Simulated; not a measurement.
# Ta4Te15, revPBE: a self-consistent calculation at fixed positions

Program: an electronic-structure code (development build), plane waves with its own PAW datasets. The cell is a crystal's, with a point defect. It was generated, and needn't be a real material.

## Input

Lengths are in Å, energies in eV and positions fractional. Keys for the starting density, mixing and convergence are left out.

```yaml
crystal:
  lattice:
    - [6.57942, -0.023408, -6.863682]
    - [-0.008528, 6.601981, 0.014235]
    - [6.636961, 0.006352, 6.91873]
  atoms:
    - { symbol: Ta, position: [0.397548, 0.009995, 0.627797] }
    - { symbol: Ta, position: [0.903599, 0.994486, 0.123533] }
    - { symbol: Ta, position: [0.135677, 0.048369, 0.869765] }
    - { symbol: Ta, position: [0.613617, 0.993537, 0.340302] }
    - { symbol: Te, position: [0.05898, 0.335786, 0.078464] }
    - { symbol: Te, position: [0.344044, 0.122119, 0.327686] }
    - { symbol: Te, position: [0.825694, 0.125353, 0.827317] }
    - { symbol: Te, position: [0.410919, 0.671406, 0.454529] }
    - { symbol: Te, position: [0.936523, 0.663513, 0.934618] }
    - { symbol: Te, position: [0.16578, 0.836805, 0.197604] }
    - { symbol: Te, position: [0.662334, 0.88786, 0.638692] }
    - { symbol: Te, position: [0.196627, 0.335365, 0.691456] }
    - { symbol: Te, position: [0.671019, 0.351437, 0.192713] }
    - { symbol: Te, position: [0.401018, 0.142753, 0.916301] }
    - { symbol: Te, position: [0.913025, 0.16664, 0.417831] }
    - { symbol: Te, position: [0.337574, 0.682254, 0.824658] }
    - { symbol: Te, position: [0.812161, 0.657027, 0.308922] }
    - { symbol: Te, position: [0.079186, 0.874747, 0.57869] }
    - { symbol: Te, position: [0.56241, 0.865575, 0.076492] }
kpoints:
  mp_grid: { grid: [2, 3, 2], shift: [0.5, 0.0, 0.5] }
magnetization:
  spin_polarized: false
scf:
  occupations: { method: fermi_dirac }
  lower_state_search: "off"
hamiltonian:
  pseudopotentials: { kind: paw }
  xc: revpbe
basis:
  ecutwfc: 420
```

## Result

- Free energy: -144559.0590 eV per cell, -7608.3715 eV per atom (its zero depends on the PAW datasets)
- Energy extrapolated to zero smearing: -144558.9201 eV per cell
- Valence electrons: 292
- k-points at the start of the run: 6
- Spin: not polarised

Electrons near each atom are the smooth valence density's integral over a sphere (radii in Å: Ta 1.40, Te 1.40). The spheres may overlap, only waves up to 11 Å⁻¹ are summed, and the values aren't ionic charges.

| Atom | Electrons |
|---|---|
| Ta 1 | 11.05 |
| Ta 2 | 11.00 |
| Ta 3 | 11.11 |
| Ta 4 | 11.08 |
| Te 5 | 14.17 |
| Te 6 | 14.15 |
| Te 7 | 14.08 |
| Te 8 | 14.08 |
| Te 9 | 14.07 |
| Te 10 | 14.09 |
| Te 11 | 14.17 |
| Te 12 | 14.18 |
| Te 13 | 14.14 |
| Te 14 | 14.23 |
| Te 15 | 14.02 |
| Te 16 | 14.05 |
| Te 17 | 14.15 |
| Te 18 | 14.01 |
| Te 19 | 14.14 |

Long-wave Fourier components of the smooth valence density, as its integral over the cell times exp(-iG·r), in electrons:

| h k l | d, Å | Re | Im |
|---|---|---|---|
| 0 0 1 | 9.579 | 11.0 | -9.51 |
| 1 0 0 | 9.499 | 8.00 | -10.7 |
| 1 0 -1 | 6.891 | -14.2 | 1.65 |
| 1 0 1 | 6.608 | 51.3 | 4.66 |
| 0 1 0 | 6.602 | 66.3 | 9.11 |
| 0 1 1 | 5.439 | -7.52 | -4.86 |
| 1 -1 0 | 5.434 | -7.53 | 12.8 |
| 0 1 -1 | 5.433 | -9.30 | -17.3 |
| 1 1 0 | 5.409 | -13.6 | -12.6 |
| 0 0 2 | 4.790 | -13.7 | 8.22 |
| 1 -1 -1 | 4.777 | 18.5 | -17.6 |
| 1 1 -1 | 4.757 | 2.22 | 8.90 |
| 2 0 0 | 4.750 | 0.01 | 16.0 |
| 1 -1 1 | 4.676 | -30.6 | -4.96 |

This state isn't known to be the ground state.
